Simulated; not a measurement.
# CSNH5, r2SCAN: a self-consistent calculation at fixed positions

Program: an electronic-structure code (development build), plane waves with its own PAW datasets. The system is an isolated atom, molecule or cluster in a periodic box.

## Input

Lengths are in Å, energies in eV and positions fractional. Keys for the starting density, mixing and convergence are left out.

```yaml
crystal:
  lattice:
    - [10.718706, 0.0, 0.0]
    - [0.0, 9.135623, 0.0]
    - [0.0, 0.0, 9.389613]
  atoms:
    - { symbol: C, position: [0.574458259, 0.539335553, 0.474588822] }
    - { symbol: S, position: [0.463649799, 0.389727178, 0.484637778] }
    - { symbol: "N", position: [0.332167029, 0.499578434, 0.530386907] }
    - { symbol: H, position: [0.667832971, 0.499409065, 0.48152947] }
    - { symbol: H, position: [0.56092464, 0.610272822, 0.558585787] }
    - { symbol: H, position: [0.563366279, 0.59576707, 0.379185032] }
    - { symbol: H, position: [0.350593385, 0.543135195, 0.620814968] }
    - { symbol: H, position: [0.332915236, 0.578839938, 0.453617306] }
kpoints:
  mp_grid: { grid: [1, 1, 1], shift: [0.0, 0.0, 0.0] }
magnetization:
  spin_polarized: false
scf:
  occupations: { method: cold, width: 0.0951 }
  lower_state_search: "off"
hamiltonian:
  pseudopotentials: { kind: paw }
  xc: r2scan
basis:
  ecutwfc: 500
```

## Result

- Free energy: -1622.2671 eV per cell, -202.7834 eV per atom (its zero depends on the PAW datasets)
- Energy extrapolated to zero smearing: -1622.2671 eV per cell
- Valence electrons: 20
- k-points at the start of the run: 1
- Spin: not polarised

Electrons near each atom are the smooth valence density's integral over a sphere (radii in Å: C 1.06, S 1.32, N 1.02, H 0.66). The spheres may overlap, only waves up to 11 Å⁻¹ are summed, and the values aren't ionic charges.

| Atom | Electrons |
|---|---|
| C 1 | 4.67 |
| S 2 | 5.69 |
| N 3 | 5.38 |
| H 4 | 0.90 |
| H 5 | 0.96 |
| H 6 | 0.95 |
| H 7 | 1.09 |
| H 8 | 0.96 |

Long-wave Fourier components of the smooth valence density, as its integral over the cell times exp(-iG·r), in electrons:

| h k l | d, Å | Re | Im |
|---|---|---|---|
| 1 0 0 | 10.719 | -14.5 | -3.86 |
| 0 0 1 | 9.390 | -18.1 | -0.26 |
| 0 1 0 | 9.136 | -16.8 | -1.02 |
| 1 0 1 | 7.063 | 14.5 | 4.19 |
| 1 0 -1 | 7.063 | 11.7 | 2.84 |
| 1 1 0 | 6.953 | 10.8 | 4.65 |
| 1 -1 0 | 6.953 | 13.1 | 2.25 |
| 0 1 1 | 6.548 | 15.2 | 1.06 |
| 0 1 -1 | 6.548 | 15.3 | 0.93 |
| 1 1 1 | 5.588 | -11.0 | -4.53 |
| 1 1 -1 | 5.588 | -8.44 | -4.03 |
| 1 -1 1 | 5.588 | -13.2 | -2.71 |
| 1 -1 -1 | 5.588 | -10.4 | -1.29 |
| 2 0 0 | 5.359 | 4.02 | 2.56 |

This state isn't known to be the ground state.
